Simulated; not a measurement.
# La2Cu2Si2, PBE: a self-consistent calculation at fixed positions

Program: an electronic-structure code (development build), plane waves with its own PAW datasets. The cell is strained, with displaced atoms. It was generated, and needn't be a real material.

## Input

Lengths are in Å, energies in eV and positions fractional. Keys for the starting density, mixing and convergence are left out.

```yaml
crystal:
  lattice:
    - [4.211956, 0.001779, 0.001556]
    - [-2.104438, 3.761403, 0.038893]
    - [0.002976, 0.087579, 8.033169]
  atoms:
    - { symbol: La, position: [0.966666, 0.987546, 0.008059] }
    - { symbol: La, position: [0.976883, 0.98139, 0.528264] }
    - { symbol: Cu, position: [0.192312, 0.653171, 0.241611] }
    - { symbol: Cu, position: [0.693302, 0.417467, 0.743439] }
    - { symbol: Si, position: [0.407343, 0.683214, 0.773207] }
    - { symbol: Si, position: [0.644252, 0.255942, 0.245036] }
kpoints:
  mp_grid: { grid: [5, 5, 3], shift: [0.0, 0.5, 0.5] }
magnetization:
  spin_polarized: false
scf:
  occupations: { method: methfessel_paxton, width: 0.1996 }
  lower_state_search: "off"
hamiltonian:
  pseudopotentials: { kind: paw }
  xc: pbe
basis:
  ecutwfc: 420
```

## Result

- Free energy: -27023.6757 eV per cell, -4503.9460 eV per atom (its zero depends on the PAW datasets)
- Energy extrapolated to zero smearing: -27023.6777 eV per cell
- Valence electrons: 68
- k-points at the start of the run: 38
- Spin: not polarised

Electrons near each atom are the smooth valence density's integral over a sphere (radii in Å: La 1.40, Cu 1.40, Si 1.40). The spheres may overlap, only waves up to 11 Å⁻¹ are summed, and the values aren't ionic charges.

| Atom | Electrons |
|---|---|
| La 1 | 8.29 |
| La 2 | 8.26 |
| Cu 3 | 18.82 |
| Cu 4 | 18.86 |
| Si 5 | 3.74 |
| Si 6 | 3.59 |

Long-wave Fourier components of the smooth valence density, as the integral over the cell of the density times exp(-iG·r), in electrons:

| h k l | d, Å | Re | Im |
|---|---|---|---|
| 0 0 1 | 8.032 | 0.97 | 1.14 |
| 0 0 2 | 4.016 | -24.7 | -5.32 |
| 0 1 0 | 3.762 | -12.6 | 6.13 |
| 1 0 0 | 3.676 | 8.13 | 2.43 |
| 1 -1 0 | 3.674 | -8.71 | -10.2 |
| 0 1 1 | 3.435 | 17.2 | -3.57 |
| 0 1 -1 | 3.379 | -17.0 | 5.50 |
| 1 0 1 | 3.357 | -26.3 | -11.6 |
| 1 -1 -1 | 3.353 | -17.0 | -12.4 |
| 1 0 -1 | 3.329 | 26.9 | 9.37 |
| 1 -1 1 | 3.329 | 15.6 | 15.3 |
| 0 1 2 | 2.775 | 27.6 | -3.61 |
| 1 0 2 | 2.727 | 7.43 | -0.94 |
| 1 -1 -2 | 2.724 | 23.6 | 10.4 |

This state isn't known to be the ground state.
